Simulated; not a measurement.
# Sn2S4, a composed functional: a self-consistent calculation at fixed positions

Program: an electronic-structure code (development build), plane waves with its own PAW datasets. The cell is strained, with displaced atoms. It was generated, and needn't be a real material.

## Input

Lengths are in Å, energies in eV and positions fractional. Keys for the starting density, mixing and convergence are left out.

```yaml
crystal:
  lattice:
    - [5.35712, 2.970371, 0.051651]
    - [-1.863878, 3.105768, -0.012789]
    - [3.659694, -0.061843, 5.300566]
  atoms:
    - { symbol: Sn, position: [0.967468, 0.975323, 0.030242] }
    - { symbol: Sn, position: [0.532978, 0.397138, 0.968255] }
    - { symbol: S, position: [0.197879, 0.106312, 0.268751] }
    - { symbol: S, position: [0.718218, 0.523176, 0.284543] }
    - { symbol: S, position: [0.31697, 0.324448, 0.717513] }
    - { symbol: S, position: [0.820324, 0.818312, 0.722144] }
kpoints:
  mp_grid: { grid: [4, 5, 4], shift: [0.0, 0.5, 0.0] }
magnetization:
  spin_polarized: false
scf:
  occupations: { method: fermi_dirac, width: 0.0122 }
  lower_state_search: "off"
hamiltonian:
  pseudopotentials: { kind: paw }
  xc:
    exchange: { pbe: { weight: 1.0, kappa: 0.583, mu: 0.1628 } }
    correlation: pbesol
basis:
  ecutwfc: 420
```

## Result

- Free energy: -15530.7789 eV per cell, -2588.4631 eV per atom (its zero depends on the PAW datasets)
- Energy extrapolated to zero smearing: -15530.7789 eV per cell
- Valence electrons: 52
- k-points at the start of the run: 42
- Spin: not polarised

Electrons near each atom are the smooth valence density's integral over a sphere (radii in Å: Sn 1.40, S 1.32). The spheres may overlap, only waves up to 11 Å⁻¹ are summed, and the values aren't ionic charges.

| Atom | Electrons |
|---|---|
| Sn 1 | 12.57 |
| Sn 2 | 12.41 |
| S 3 | 5.33 |
| S 4 | 5.53 |
| S 5 | 5.29 |
| S 6 | 5.45 |

Long-wave Fourier components of the smooth valence density, as its integral over the cell times exp(-iG·r), in electrons:

| h k l | d, Å | Re | Im |
|---|---|---|---|
| 1 0 1 | 5.332 | 0.20 | -0.58 |
| 0 0 1 | 5.268 | 18.9 | 0.07 |
| 1 0 0 | 5.254 | 0.65 | 4.56 |
| 0 1 -1 | 3.431 | 2.40 | -1.19 |
| 0 1 0 | 3.416 | 0.93 | -5.48 |
| 1 -1 1 | 3.164 | 9.19 | -3.25 |
| 1 1 0 | 3.070 | 11.0 | 5.29 |
| 1 0 2 | 3.069 | -1.06 | -2.95 |
| 2 0 1 | 3.061 | 10.8 | 0.79 |
| 1 0 -1 | 3.024 | 0.03 | 6.53 |
| 1 -1 2 | 2.730 | 8.20 | -3.50 |
| 1 -1 0 | 2.695 | 18.9 | -8.30 |
| 2 0 2 | 2.666 | 22.2 | -1.06 |
| 1 1 1 | 2.656 | 6.34 | 3.60 |

This state isn't known to be the ground state.
